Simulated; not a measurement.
# Ag2Al2S4, PBE: a self-consistent calculation at fixed positions

Program: an electronic-structure code (development build), plane waves with its own PAW datasets. The cell is a slab in vacuum. It was generated, and needn't be a real material.

## Input

Lengths are in Å, energies in eV and positions fractional. Keys for the starting density, mixing and convergence are left out.

```yaml
crystal:
  lattice:
    - [3.520646, 0.0, 0.0]
    - [0.302818, -6.640742, 0.0]
    - [0.0, 0.0, 17.401381]
  atoms:
    - { symbol: Ag, position: [0.161591, 0.516126, 0.086247] }
    - { symbol: Ag, position: [0.590753, 0.51508, 0.255354] }
    - { symbol: Al, position: [0.585629, 0.989362, 0.139359] }
    - { symbol: Al, position: [0.117037, 0.964751, 0.311568] }
    - { symbol: S, position: [0.076202, 0.185069, 0.087564] }
    - { symbol: S, position: [0.601652, 0.194599, 0.259478] }
    - { symbol: S, position: [0.616481, 0.759801, 0.030488] }
    - { symbol: S, position: [0.114616, 0.79662, 0.201205] }
kpoints:
  mp_grid: { grid: [5, 3, 1], shift: [0.0, 0.0, 0.0] }
magnetization:
  spin_polarized: false
scf:
  occupations: { method: fermi_dirac }
  lower_state_search: "off"
hamiltonian:
  pseudopotentials: { kind: paw }
  xc: pbe
basis:
  ecutwfc: 420
```

## Result

- Free energy: -19865.3356 eV per cell, -2483.1670 eV per atom (its zero depends on the PAW datasets)
- Energy extrapolated to zero smearing: -19865.2622 eV per cell
- Valence electrons: 68
- k-points at the start of the run: 8
- Spin: not polarised

Electrons near each atom are the smooth valence density's integral over a sphere (radii in Å: Ag 1.40, Al 1.40, S 1.32). The spheres may overlap, only waves up to 11 Å⁻¹ are summed, and the values aren't ionic charges.

| Atom | Electrons |
|---|---|
| Ag 1 | 18.14 |
| Ag 2 | 18.16 |
| Al 3 | 2.34 |
| Al 4 | 2.01 |
| S 5 | 5.47 |
| S 6 | 5.58 |
| S 7 | 5.14 |
| S 8 | 5.53 |

Long-wave Fourier components of the smooth valence density, as its integral over the cell times exp(-iG·r), in electrons:

| h k l | d, Å | Re | Im |
|---|---|---|---|
| 0 0 1 | 17.401 | 28.4 | -48.7 |
| 0 0 2 | 8.701 | -13.9 | -24.7 |
| 0 1 0 | 6.641 | -24.7 | 4.38 |
| 0 1 1 | 6.204 | -9.70 | 22.2 |
| 0 1 -1 | 6.204 | -12.4 | -14.3 |
| 0 0 3 | 5.801 | 1.50 | 0.05 |
| 0 1 2 | 5.279 | 7.81 | 12.5 |
| 0 1 -2 | 5.279 | 3.47 | -8.43 |
| 0 1 3 | 4.369 | -1.31 | 0.42 |
| 0 1 -3 | 4.369 | -1.20 | -0.15 |
| 0 0 4 | 4.350 | 11.3 | -18.8 |
| 0 1 4 | 3.639 | -8.49 | 15.2 |
| 0 1 -4 | 3.639 | -3.42 | -9.69 |
| 1 0 0 | 3.517 | -4.16 | -3.99 |

This state isn't known to be the ground state.
